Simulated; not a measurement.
# SnKRu3, PBE0: a self-consistent calculation at fixed positions

Program: an electronic-structure code (development build), plane waves with its own PAW datasets. The cell is a known structure type with other elements put in, at an estimated volume. It was generated, and needn't be a real material.

## Input

Lengths are in Å, energies in eV and positions fractional. Keys for the starting density, mixing and convergence are left out.

```yaml
crystal:
  lattice:
    - [4.55322427, 0.0, 0.0]
    - [0.0, 4.55322427, 0.0]
    - [0.0, 0.0, 4.55322427]
  atoms:
    - { symbol: Sn, position: [0.0, 0.0, 0.0] }
    - { symbol: K, position: [0.5, 0.5, 0.5] }
    - { symbol: Ru, position: [0.5, 0.0, 0.0], spin: 2.0 }
    - { symbol: Ru, position: [0.0, 0.5, 0.0], spin: -2.0 }
    - { symbol: Ru, position: [0.0, 0.0, 0.5], spin: 2.0 }
kpoints:
  mp_grid: { grid: [4, 4, 4], shift: [0, 0, 0] }
magnetization:
  spin_polarized: true
scf:
  occupations: { method: methfessel_paxton, width: 0.06 }
hamiltonian:
  pseudopotentials: { kind: paw }
  xc: pbe0
basis:
  ecutwfc: 420
```

## Result

- Free energy: -25195.8317 eV per cell, -5039.1663 eV per atom (its zero depends on the PAW datasets)
- Energy extrapolated to zero smearing: -25195.8317 eV per cell
- Valence electrons: 71
- k-points at the start of the run: 18
- Spin: collinear
- Total spin moment of the cell: about 4.8 μB

Electrons near each atom are the smooth valence density's integral over a sphere (radii in Å: Sn 1.40, K 1.40, Ru 1.40). The spheres may overlap, only waves up to 11 Å⁻¹ are summed, and the values aren't ionic charges. The spin moments are the program's own, from other spheres that don't overlap.

| Atom | Electrons | Spin moment, μB |
|---|---|---|
| Sn 1 | 13.98 | -0.04 |
| K 2 | 7.99 | 0.00 |
| Ru 3 | 15.30 | 1.39 |
| Ru 4 | 15.30 | 1.35 |
| Ru 5 | 15.30 | 1.39 |

Long-wave Fourier components of the smooth valence density, as its integral over the cell times exp(-iG·r), in electrons:

| h k l | d, Å | Re | Im |
|---|---|---|---|
| 0 0 1 | 4.553 | 16.7 | 0.00 |
| 0 1 0 | 4.553 | 16.7 | 0.00 |
| 1 0 0 | 4.553 | 16.7 | 0.00 |
| 0 1 1 | 3.220 | 3.79 | 0.00 |
| 0 1 -1 | 3.220 | 3.79 | 0.00 |
| 1 0 1 | 3.220 | 3.79 | 0.00 |
| 1 0 -1 | 3.220 | 3.79 | 0.00 |
| 1 1 0 | 3.220 | 3.79 | 0.00 |
| 1 -1 0 | 3.220 | 3.79 | 0.00 |
| 1 1 1 | 2.629 | -22.5 | 0.00 |
| 1 1 -1 | 2.629 | -22.5 | 0.00 |
| 1 -1 1 | 2.629 | -22.5 | 0.00 |
| 1 -1 -1 | 2.629 | -22.5 | 0.00 |
| 0 0 2 | 2.277 | 31.1 | 0.00 |

This state isn't known to be the ground state.
